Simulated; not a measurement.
# Sn6Ir6Pr6, PBE: a self-consistent calculation at fixed positions

Program: an electronic-structure code (development build), plane waves with its own PAW datasets. The cell is a slab in vacuum. It was generated, and needn't be a real material.

## Input

Lengths are in Å, energies in eV and positions fractional. Keys for the starting density, mixing and convergence are left out.

```yaml
crystal:
  lattice:
    - [7.729483, 0.0, 0.0]
    - [-4.176834, 7.677631, 0.0]
    - [0.0, 0.0, 16.244387]
  atoms:
    - { symbol: Sn, position: [0.189212, 0.76989, 0.159053] }
    - { symbol: Sn, position: [0.027764, 0.555812, 0.380198] }
    - { symbol: Sn, position: [0.741899, 0.63907, 0.115258] }
    - { symbol: Sn, position: [0.55538, 0.385714, 0.304353] }
    - { symbol: Sn, position: [0.977209, 0.225992, 0.008431] }
    - { symbol: Sn, position: [0.82964, 0.012842, 0.22314] }
    - { symbol: Ir, position: [0.651906, 0.322128, 0.015089] }
    - { symbol: Ir, position: [0.46364, 0.070169, 0.238153] }
    - { symbol: Ir, position: [0.304861, 0.567666, 0.07393] }
    - { symbol: Ir, position: [0.166416, 0.343349, 0.314719] }
    - { symbol: Pr, position: [0.612934, 0.976096, 0.085144] }
    - { symbol: Pr, position: [0.444671, 0.698026, 0.262898] }
    - { symbol: Pr, position: [0.293418, 0.236423, 0.164316] }
    - { symbol: Pr, position: [0.168542, 0.020841, 0.348338] }
    - { symbol: Pr, position: [0.870142, 0.399771, 0.189836] }
    - { symbol: Pr, position: [0.73447, 0.126064, 0.374905] }
    - { symbol: Ir, position: [0.927061, 0.922965, 0.061925] }
    - { symbol: Ir, position: [0.852443, 0.672327, 0.26075] }
kpoints:
  mp_grid: { grid: [3, 3, 1], shift: [0.5, 0.0, 0.0] }
magnetization:
  spin_polarized: false
scf:
  occupations: { method: fermi_dirac }
  lower_state_search: "off"
hamiltonian:
  pseudopotentials: { kind: paw }
  xc: pbe
basis:
  ecutwfc: 420
```

## Result

- Free energy: -149359.1625 eV per cell, -8297.7312 eV per atom (its zero depends on the PAW datasets)
- Energy extrapolated to zero smearing: -149357.8490 eV per cell
- Valence electrons: 264
- k-points at the start of the run: 5
- Spin: not polarised

Electrons near each atom are the smooth valence density's integral over a sphere (radii in Å: Sn 1.40, Ir 1.40, Pr 1.40). The spheres may overlap, only waves up to 11 Å⁻¹ are summed, and the values aren't ionic charges.

| Atom | Electrons |
|---|---|
| Sn 1 | 12.42 |
| Sn 2 | 12.22 |
| Sn 3 | 12.60 |
| Sn 4 | 12.52 |
| Sn 5 | 12.23 |
| Sn 6 | 12.52 |
| Ir 7 | 15.59 |
| Ir 8 | 16.13 |
| Ir 9 | 15.67 |
| Ir 10 | 15.92 |
| Pr 11 | 10.66 |
| Pr 12 | 10.52 |
| Pr 13 | 10.55 |
| Pr 14 | 10.52 |
| Pr 15 | 10.58 |
| Pr 16 | 10.51 |
| Ir 17 | 16.06 |
| Ir 18 | 16.14 |

Long-wave Fourier components of the smooth valence density, as the integral over the cell of the density times exp(-iG·r), in electrons:

| h k l | d, Å | Re | Im |
|---|---|---|---|
| 0 0 1 | 16.244 | 64.4 | -182 |
| 0 0 2 | 8.122 | -41.6 | -28.3 |
| 0 1 0 | 7.678 | -4.70 | -16.3 |
| 1 -1 0 | 7.015 | -3.70 | 0.30 |
| 0 1 1 | 6.941 | 3.11 | 4.67 |
| 0 1 -1 | 6.941 | 5.35 | -0.52 |
| 1 0 0 | 6.790 | 14.9 | 18.0 |
| 1 -1 1 | 6.440 | 0.91 | 9.47 |
| 1 -1 -1 | 6.440 | 15.8 | 8.27 |
| 1 0 1 | 6.264 | 1.52 | 13.9 |
| 1 0 -1 | 6.264 | -6.31 | 22.6 |
| 0 1 2 | 5.580 | 26.4 | -18.5 |
| 0 1 -2 | 5.580 | -28.2 | -1.07 |
| 0 0 3 | 5.415 | 40.0 | -10.1 |

This state isn't known to be the ground state. Spin polarisation was switched off, and a magnetic state may lie much lower.
